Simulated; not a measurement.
# WEu, PBE: a self-consistent calculation at fixed positions

Program: an electronic-structure code (development build), plane waves with its own PAW datasets. The cell is a known structure type with other elements put in, then strained and with its atoms displaced. It was generated, and needn't be a real material.

## Input

Lengths are in Å, energies in eV and positions fractional. Keys for the starting density, mixing and convergence are left out.

```yaml
crystal:
  lattice:
    - [-0.008744, 3.022621, 3.194304]
    - [3.053479, 0.071959, 3.113601]
    - [3.073531, 2.96197, 0.051907]
  atoms:
    - { symbol: W, position: [0.993864, 0.993013, 0.019107] }
    - { symbol: Eu, position: [0.493404, 0.50911, 0.50227] }
kpoints:
  mp_grid: { grid: [5, 5, 5], shift: [0.0, 0.5, 0.0] }
magnetization:
  spin_polarized: false
scf:
  occupations: { method: fermi_dirac }
  lower_state_search: "off"
hamiltonian:
  pseudopotentials: { kind: paw }
  xc: pbe
basis:
  ecutwfc: 420
```

## Result

- Free energy: -19141.4035 eV per cell, -9570.7018 eV per atom (its zero depends on the PAW datasets)
- Energy extrapolated to zero smearing: -19141.0713 eV per cell
- Valence electrons: 31
- k-points at the start of the run: 63
- Spin: not polarised

Electrons near each atom are the smooth valence density's integral over a sphere (radii in Å: W 1.40, Eu 1.40). The spheres may overlap, only waves up to 11 Å⁻¹ are summed, and the values aren't ionic charges.

| Atom | Electrons |
|---|---|
| W 1 | 12.16 |
| Eu 2 | 14.87 |

Long-wave Fourier components of the smooth valence density, as its integral over the cell times exp(-iG·r), in electrons:

| h k l | d, Å | Re | Im |
|---|---|---|---|
| 1 0 0 | 3.577 | -2.36 | -0.13 |
| 1 1 1 | 3.564 | -2.36 | 0.00 |
| 0 0 1 | 3.483 | -2.42 | -0.87 |
| 0 1 0 | 3.453 | -2.34 | 0.99 |
| 1 1 0 | 3.126 | 17.5 | 0.47 |
| 0 1 1 | 3.068 | 17.2 | -1.26 |
| 1 0 1 | 2.954 | 16.5 | -0.33 |
| 1 0 -1 | 2.200 | 11.4 | 1.12 |
| 2 1 1 | 2.195 | 11.4 | 0.08 |
| 1 2 1 | 2.179 | 11.3 | -0.56 |
| 1 1 2 | 2.132 | 10.8 | -0.98 |
| 1 -1 0 | 2.124 | 10.8 | 0.61 |
| 0 1 -1 | 2.102 | 10.6 | 0.43 |
| 2 1 0 | 1.899 | -1.84 | 0.28 |

This state isn't known to be the ground state.
